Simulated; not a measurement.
# Si4Sm2Pr4Au2P4O2, PBE: a self-consistent calculation at fixed positions

Program: an electronic-structure code (development build), plane waves with its own PAW datasets. The cell is a stack of two films. It was generated, and needn't be a real material.

## Input

Lengths are in Å, energies in eV and positions fractional. Keys for the starting density, mixing and convergence are left out.

```yaml
crystal:
  lattice:
    - [4.29598, -0.052308, -0.098037]
    - [2.239987, -7.321858, 0.12284]
    - [-0.292118, -0.291159, 12.570582]
  atoms:
    - { symbol: Si, position: [0.964333, 0.176624, 0.087549] }
    - { symbol: Si, position: [0.683957, 0.705658, 0.158438] }
    - { symbol: Si, position: [0.837182, 0.406277, 0.20113] }
    - { symbol: Si, position: [0.124025, 0.876817, 0.126097] }
    - { symbol: Sm, position: [0.492734, 0.098316, 0.257851] }
    - { symbol: Sm, position: [0.288766, 0.483294, 0.030674] }
    - { symbol: Pr, position: [0.619122, 0.5542, 0.418754] }
    - { symbol: Pr, position: [0.31448, 0.143821, 0.487148] }
    - { symbol: Pr, position: [0.356851, 0.040042, 0.842838] }
    - { symbol: Pr, position: [0.108809, 0.542685, 0.700432] }
    - { symbol: Au, position: [0.579828, 0.633662, 0.899868] }
    - { symbol: Au, position: [0.92154, 0.926726, 0.645488] }
    - { symbol: P, position: [0.461683, 0.795509, 0.628882] }
    - { symbol: P, position: [0.976139, 0.770507, 0.921664] }
    - { symbol: P, position: [0.741412, 0.303494, 0.867877] }
    - { symbol: P, position: [0.749041, 0.25477, 0.682102] }
    - { symbol: O, position: [0.774772, 0.223263, 0.409749] }
    - { symbol: O, position: [0.137667, 0.470975, 0.508102] }
kpoints:
  mp_grid: { grid: [5, 3, 2], shift: [0.0, 0.5, 0.5] }
magnetization:
  spin_polarized: false
scf:
  occupations: { method: fermi_dirac }
  lower_state_search: "off"
hamiltonian:
  pseudopotentials: { kind: paw }
  xc: pbe
basis:
  ecutwfc: 420
```

## Result

- Free energy: -77228.0832 eV per cell, -4290.4491 eV per atom (its zero depends on the PAW datasets)
- Energy extrapolated to zero smearing: -77226.4865 eV per cell
- Valence electrons: 170
- k-points at the start of the run: 15
- Spin: not polarised

Electrons near each atom are the smooth valence density's integral over a sphere (radii in Å: Si 1.40, Sm 1.40, Pr 1.40, Au 1.40, P 1.39, O 0.95). The spheres may overlap, only waves up to 11 Å⁻¹ are summed, and the values aren't ionic charges.

| Atom | Electrons |
|---|---|
| Si 1 | 3.53 |
| Si 2 | 3.40 |
| Si 3 | 3.56 |
| Si 4 | 3.39 |
| Sm 5 | 13.75 |
| Sm 6 | 13.97 |
| Pr 7 | 10.35 |
| Pr 8 | 10.46 |
| Pr 9 | 10.41 |
| Pr 10 | 10.42 |
| Au 11 | 18.24 |
| Au 12 | 18.15 |
| P 13 | 4.81 |
| P 14 | 4.89 |
| P 15 | 4.61 |
| P 16 | 4.56 |
| O 17 | 5.60 |
| O 18 | 5.60 |

Long-wave Fourier components of the smooth valence density, as its integral over the cell times exp(-iG·r), in electrons:

| h k l | d, Å | Re | Im |
|---|---|---|---|
| 0 0 1 | 12.550 | -1.76 | 21.4 |
| 0 1 0 | 7.288 | -6.42 | 0.20 |
| 0 1 1 | 6.437 | -37.6 | 13.5 |
| 0 0 2 | 6.275 | 7.73 | 4.47 |
| 0 1 -1 | 6.176 | 4.87 | 13.2 |
| 0 1 2 | 4.871 | -20.4 | -11.0 |
| 0 1 -2 | 4.647 | -29.7 | 13.3 |
| 0 0 3 | 4.183 | 3.41 | 10.3 |
| 1 1 0 | 4.146 | -2.53 | 4.78 |
| 1 0 0 | 4.088 | -13.7 | -1.20 |
| 1 1 -1 | 3.975 | 5.10 | -13.8 |
| 1 0 -1 | 3.955 | -14.2 | -21.5 |
| 1 1 1 | 3.900 | 2.54 | 1.02 |
| 1 0 1 | 3.822 | -12.9 | 8.82 |

This state isn't known to be the ground state.
